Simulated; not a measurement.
# Ru2O4, PBEsol: a self-consistent calculation at fixed positions

Program: an electronic-structure code (development build), plane waves with its own PAW datasets. The cell is strained, with displaced atoms. It was generated, and needn't be a real material.

## Input

Lengths are in Å, energies in eV and positions fractional. Keys for the starting density, mixing and convergence are left out.

```yaml
crystal:
  lattice:
    - [4.515393, -0.005022, -0.011942]
    - [-0.004964, 4.334909, 0.059816]
    - [-0.008234, 0.041724, 3.105226]
  atoms:
    - { symbol: Ru, position: [0.02091, 0.966606, 0.949012], spin: 2, spin_axis: [-0.2515, 0.25238, -0.93437] }
    - { symbol: Ru, position: [0.518392, 0.476694, 0.523692], spin: 2, spin_axis: [0.61162, 0.11632, -0.78256] }
    - { symbol: O, position: [0.289707, 0.256687, 0.961957] }
    - { symbol: O, position: [0.732125, 0.753681, 0.994111] }
    - { symbol: O, position: [0.771243, 0.194725, 0.43496] }
    - { symbol: O, position: [0.197296, 0.780874, 0.448811] }
kpoints:
  mp_grid: { grid: [4, 4, 6], shift: [0.0, 0.5, 0.5] }
magnetization:
  noncollinear: true
  spin_orbit: false
scf:
  occupations: { method: fermi_dirac }
hamiltonian:
  pseudopotentials: { kind: paw }
  xc: pbesol
basis:
  ecutwfc: 420
```

## Result

- Free energy: -13869.2346 eV per cell, -2311.5391 eV per atom (its zero depends on the PAW datasets)
- Energy extrapolated to zero smearing: -13869.1682 eV per cell
- Valence electrons: 56
- k-points at the start of the run: 48
- Spin: spinor wavefunctions, with every site's spin moment under 0.01 μB

Electrons near each atom are the smooth valence density's integral over a sphere (radii in Å: Ru 1.40, O 0.95). The spheres may overlap, only waves up to 11 Å⁻¹ are summed, and the values aren't ionic charges.

| Atom | Electrons |
|---|---|
| Ru 1 | 17.16 |
| Ru 2 | 16.00 |
| O 3 | 5.81 |
| O 4 | 5.96 |
| O 5 | 5.82 |
| O 6 | 5.78 |

Long-wave Fourier components of the smooth valence density, as the integral over the cell of the density times exp(-iG·r), in electrons:

| h k l | d, Å | Re | Im |
|---|---|---|---|
| 1 0 0 | 4.515 | 0.45 | 0.15 |
| 0 1 0 | 4.334 | 2.48 | 0.95 |
| 1 -1 0 | 3.130 | 19.7 | -6.35 |
| 1 1 0 | 3.123 | 19.7 | 3.55 |
| 0 0 1 | 3.104 | 0.03 | 2.56 |
| 1 0 -1 | 2.564 | 11.3 | -2.27 |
| 0 1 1 | 2.557 | 13.6 | 3.11 |
| 1 0 1 | 2.552 | 13.8 | -1.28 |
| 0 1 -1 | 2.492 | 12.8 | 2.05 |
| 2 0 0 | 2.258 | 1.04 | -3.75 |
| 1 -1 -1 | 2.230 | 10.5 | -6.53 |
| 1 1 1 | 2.220 | -13.0 | -0.29 |
| 1 1 -1 | 2.184 | -12.8 | 0.00 |
| 1 -1 1 | 2.179 | 12.7 | 5.48 |

This state isn't known to be the ground state.
